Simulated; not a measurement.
# I2NC5H3, PBE: a self-consistent calculation at fixed positions

Program: an electronic-structure code (development build), plane waves with its own PAW datasets. The cell is disordered. It was generated, and needn't be a real material.

## Input

Lengths are in Å, energies in eV and positions fractional. Keys for the starting density, mixing and convergence are left out.

```yaml
crystal:
  lattice:
    - [5.424757, 0.810746, -0.371724]
    - [0.452563, 5.90027, -0.416452]
    - [-0.152109, -0.038395, 5.984218]
  atoms:
    - { symbol: I, position: [0.358696, 0.704393, 0.126143] }
    - { symbol: I, position: [0.785137, 0.398813, 0.740673] }
    - { symbol: "N", position: [0.388865, 0.826459, 0.660139] }
    - { symbol: C, position: [0.940366, 0.868276, 0.706648] }
    - { symbol: C, position: [0.543673, 0.074429, 0.42682] }
    - { symbol: C, position: [0.711669, 0.020101, 0.048102] }
    - { symbol: C, position: [0.065824, 0.167717, 0.299742] }
    - { symbol: H, position: [0.97402, 0.507357, 0.177855] }
    - { symbol: H, position: [0.906791, 0.881262, 0.34984] }
    - { symbol: C, position: [0.225982, 0.484852, 0.522268] }
    - { symbol: H, position: [0.673259, 0.326392, 0.266379] }
kpoints:
  mp_grid: { grid: [4, 3, 3], shift: [0.5, 0.5, 0.0] }
magnetization:
  spin_polarized: false
scf:
  occupations: { method: fermi_dirac }
  lower_state_search: "off"
hamiltonian:
  pseudopotentials: { kind: paw }
  xc: pbe
basis:
  ecutwfc: 420
```

## Result

- Free energy: -16673.9470 eV per cell, -1515.8134 eV per atom (its zero depends on the PAW datasets)
- Energy extrapolated to zero smearing: -16673.8227 eV per cell
- Valence electrons: 62
- k-points at the start of the run: 18
- Spin: not polarised

Electrons near each atom are the smooth valence density's integral over a sphere (radii in Å: I 1.40, N 1.02, C 1.06, H 0.66). The spheres may overlap, only waves up to 11 Å⁻¹ are summed, and the values aren't ionic charges.

| Atom | Electrons |
|---|---|
| I 1 | 14.82 |
| I 2 | 14.81 |
| N 3 | 4.12 |
| C 4 | 2.88 |
| C 5 | 2.89 |
| C 6 | 2.90 |
| C 7 | 2.90 |
| H 8 | 0.44 |
| H 9 | 0.43 |
| C 10 | 2.88 |
| H 11 | 0.43 |

Long-wave Fourier components of the smooth valence density, as its integral over the cell times exp(-iG·r), in electrons:

| h k l | d, Å | Re | Im |
|---|---|---|---|
| 0 0 1 | 5.950 | 1.63 | 3.64 |
| 0 1 0 | 5.768 | -7.25 | 6.37 |
| 1 0 0 | 5.338 | -5.41 | 2.00 |
| 1 1 0 | 4.437 | 16.4 | -12.6 |
| 0 1 -1 | 4.269 | -9.08 | 15.5 |
| 1 0 -1 | 4.137 | 12.1 | -8.11 |
| 0 1 1 | 4.024 | 6.44 | 0.79 |
| 1 0 1 | 3.828 | -19.6 | 4.58 |
| 1 1 -1 | 3.761 | 0.72 | -1.45 |
| 1 -1 0 | 3.546 | -18.0 | 7.28 |
| 1 1 1 | 3.382 | 14.7 | -3.22 |
| 1 -1 -1 | 3.067 | -15.6 | 10.1 |
| 1 -1 1 | 3.026 | 10.7 | 1.32 |
| 0 0 2 | 2.975 | -11.0 | -13.8 |

This state isn't known to be the ground state.
